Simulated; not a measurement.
# YKS2, PBE: a self-consistent calculation at fixed positions

Program: an electronic-structure code (development build), plane waves with its own PAW datasets. The cell is a slab in vacuum. It was generated, and needn't be a real material.

## Input

Lengths are in Å, energies in eV and positions fractional. Keys for the starting density, mixing and convergence are left out.

```yaml
crystal:
  lattice:
    - [4.173853, 0.0, 0.0]
    - [-2.028809, -3.599661, 0.0]
    - [0.0, 0.0, 22.8648434]
  atoms:
    - { symbol: "Y", position: [0.612206, 0.36527, 0.44989884] }
    - { symbol: K, position: [0.269908, 0.640177, 0.61096369] }
    - { symbol: S, position: [0.927899, 0.986491, 0.51398342] }
    - { symbol: S, position: [0.264677, 0.692257, 0.38903631] }
kpoints:
  mp_grid: { grid: [5, 5, 1], shift: [0.5, 0.5, 0.0] }
magnetization:
  spin_polarized: false
scf:
  occupations: { method: fermi_dirac }
hamiltonian:
  pseudopotentials: { kind: paw }
  xc: pbe
basis:
  ecutwfc: 420
```

## Result

- Free energy: -7196.3652 eV per cell, -1799.0913 eV per atom (its zero depends on the PAW datasets)
- Energy extrapolated to zero smearing: -7196.3325 eV per cell
- Valence electrons: 32
- k-points at the start of the run: 13
- Spin: not polarised

Electrons near each atom are the smooth valence density's integral over a sphere (radii in Å: Y 1.40, K 1.40, S 1.32). The spheres may overlap, only waves up to 11 Å⁻¹ are summed, and the values aren't ionic charges.

| Atom | Electrons |
|---|---|
| Y 1 | 8.78 |
| K 2 | 7.82 |
| S 3 | 5.34 |
| S 4 | 5.26 |

Long-wave Fourier components of the smooth valence density, as its integral over the cell times exp(-iG·r), in electrons:

| h k l | d, Å | Re | Im |
|---|---|---|---|
| 0 0 1 | 22.865 | -27.5 | -1.08 |
| 0 0 2 | 11.432 | 16.5 | 2.41 |
| 0 0 3 | 7.622 | -4.22 | -3.93 |
| 0 0 4 | 5.716 | -4.14 | 5.35 |
| 0 0 5 | 4.573 | 6.45 | -6.33 |
| 0 0 6 | 3.811 | -3.90 | 6.39 |
| 1 0 0 | 3.636 | -2.60 | -3.69 |
| 0 1 0 | 3.600 | -5.53 | 3.42 |
| 1 0 1 | 3.591 | 4.74 | 3.21 |
| 1 0 -1 | 3.591 | -0.47 | 0.22 |
| 1 -1 0 | 3.586 | -3.68 | 0.83 |
| 0 1 1 | 3.556 | 1.91 | -1.82 |
| 0 1 -1 | 3.556 | 6.46 | -1.81 |
| 1 -1 1 | 3.542 | -1.69 | -0.10 |

This state isn't known to be the ground state.
